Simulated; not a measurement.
# YAs, PBE: a self-consistent calculation at fixed positions

Program: an electronic-structure code (development build), plane waves with its own PAW datasets. The cell is a known structure type with other elements put in, at an estimated volume. It was generated, and needn't be a real material.

## Input

Lengths are in Å, energies in eV and positions fractional. Keys for the starting density, mixing and convergence are left out.

```yaml
crystal:
  lattice:
    - [0.0, 2.883037, 2.883037]
    - [2.883037, 0.0, 2.883037]
    - [2.883037, 2.883037, 0.0]
  atoms:
    - { symbol: "Y", position: [0.0, 0.0, 0.0] }
    - { symbol: As, position: [0.5, 0.5, 0.5] }
kpoints:
  mp_grid: { grid: [5, 5, 5], shift: [0.0, 0.0, 0.0] }
magnetization:
  spin_polarized: false
scf:
  occupations: { method: fermi_dirac }
  lower_state_search: "off"
hamiltonian:
  pseudopotentials: { kind: paw }
  xc: pbe
basis:
  ecutwfc: 420
```

## Result

- Free energy: -8707.9248 eV per cell, -4353.9624 eV per atom (its zero depends on the PAW datasets)
- Energy extrapolated to zero smearing: -8707.9181 eV per cell
- Valence electrons: 26
- k-points at the start of the run: 10
- Spin: not polarised

Electrons near each atom are the smooth valence density's integral over a sphere (radii in Å: Y 1.40, As 1.40). The spheres may overlap, only waves up to 11 Å⁻¹ are summed, and the values aren't ionic charges.

| Atom | Electrons |
|---|---|
| Y 1 | 8.87 |
| As 2 | 14.28 |

Long-wave Fourier components of the smooth valence density, as its integral over the cell times exp(-iG·r), in electrons:

| h k l | d, Å | Re | Im |
|---|---|---|---|
| 0 0 1 | 3.329 | -4.98 | 0.00 |
| 0 1 0 | 3.329 | -4.98 | 0.00 |
| 1 0 0 | 3.329 | -4.98 | 0.00 |
| 1 1 1 | 3.329 | -4.98 | 0.00 |
| 0 1 1 | 2.883 | 14.8 | 0.00 |
| 1 0 1 | 2.883 | 14.8 | 0.00 |
| 1 1 0 | 2.883 | 14.8 | 0.00 |
| 0 1 -1 | 2.039 | 10.2 | 0.00 |
| 1 0 -1 | 2.039 | 10.2 | 0.00 |
| 1 1 2 | 2.039 | 10.2 | 0.00 |
| 1 2 1 | 2.039 | 10.2 | 0.00 |
| 1 -1 0 | 2.039 | 10.2 | 0.00 |
| 2 1 1 | 2.039 | 10.2 | 0.00 |
| 0 1 2 | 1.738 | -3.99 | 0.00 |

This state isn't known to be the ground state.
